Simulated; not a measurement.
# Sn2Co2S2, LDA: a self-consistent calculation at fixed positions

Program: an electronic-structure code (development build), plane waves with its own PAW datasets. The cell is a known structure type with other elements put in, at an estimated volume. It was generated, and needn't be a real material.

## Input

Lengths are in Å, energies in eV and positions fractional. Keys for the starting density, mixing and convergence are left out.

```yaml
crystal:
  lattice:
    - [3.63564372, 0.0, 0.0]
    - [0.0, 3.63564372, 0.0]
    - [0.0, 0.0, 8.0568287]
  atoms:
    - { symbol: Sn, position: [0.0, 0.0, 0.0] }
    - { symbol: Sn, position: [0.5, 0.5, 0.0] }
    - { symbol: Co, position: [0.0, 0.5, 0.277], spin: 3, spin_axis: [0.0, 0.0, 1.0] }
    - { symbol: Co, position: [0.5, 0.0, 0.723], spin: -3, spin_axis: [0.0, 0.0, 1.0] }
    - { symbol: S, position: [0.0, 0.5, 0.622] }
    - { symbol: S, position: [0.5, 0.0, 0.378] }
kpoints:
  mp_grid: { grid: [5, 5, 3], shift: [0.5, 0.5, 0.0] }
magnetization:
  noncollinear: true
  spin_orbit: false
scf:
  occupations: { method: fermi_dirac }
hamiltonian:
  pseudopotentials: { kind: paw }
  xc: lda
basis:
  ecutwfc: 420
```

## Result

- Free energy: -23619.2613 eV per cell, -3936.5435 eV per atom (its zero depends on the PAW datasets)
- Energy extrapolated to zero smearing: -23619.1349 eV per cell
- Valence electrons: 74
- k-points at the start of the run: 12
- Spin: spinor wavefunctions
- Total spin moment of the cell: about (0.0, 0.0, 0.0) μB

Electrons near each atom are the smooth valence density's integral over a sphere (radii in Å: Sn 1.40, Co 1.39, S 1.32). The spheres may overlap, only waves up to 11 Å⁻¹ are summed, and the values aren't ionic charges. The spin moments are the program's own, under a smooth weight round each atom that overlaps its neighbours', so an atom can show some of a neighbour's spin and they needn't add up to the total.

| Atom | Electrons | Spin moment (x, y, z), μB |
|---|---|---|
| Sn 1 | 12.74 | 0.00, 0.00, 0.00 |
| Sn 2 | 12.74 | 0.00, 0.00, 0.00 |
| Co 3 | 16.19 | 0.00, 0.00, 1.41 |
| Co 4 | 16.19 | 0.00, 0.00, -1.41 |
| S 5 | 5.03 | 0.00, 0.00, -0.07 |
| S 6 | 5.03 | 0.00, 0.00, 0.07 |

Long-wave Fourier components of the smooth valence density, as its integral over the cell times exp(-iG·r), in electrons:

| h k l | d, Å | Re | Im |
|---|---|---|---|
| 0 0 1 | 8.057 | 12.3 | 0.00 |
| 0 0 2 | 4.028 | -6.36 | 0.00 |
| 0 1 1 | 3.314 | 0.00 | 21.8 |
| 0 1 -1 | 3.314 | 0.00 | -21.8 |
| 1 0 1 | 3.314 | 0.00 | -21.8 |
| 1 0 -1 | 3.314 | 0.00 | 21.8 |
| 0 1 2 | 2.699 | 0.00 | -3.63 |
| 0 1 -2 | 2.699 | 0.00 | 3.63 |
| 1 0 2 | 2.699 | 0.00 | 3.63 |
| 1 0 -2 | 2.699 | 0.00 | -3.63 |
| 0 0 3 | 2.686 | 28.9 | 0.00 |
| 1 1 0 | 2.571 | -12.6 | 0.00 |
| 1 -1 0 | 2.571 | -12.6 | 0.00 |
| 1 1 1 | 2.449 | 19.4 | 0.00 |

This state isn't known to be the ground state.
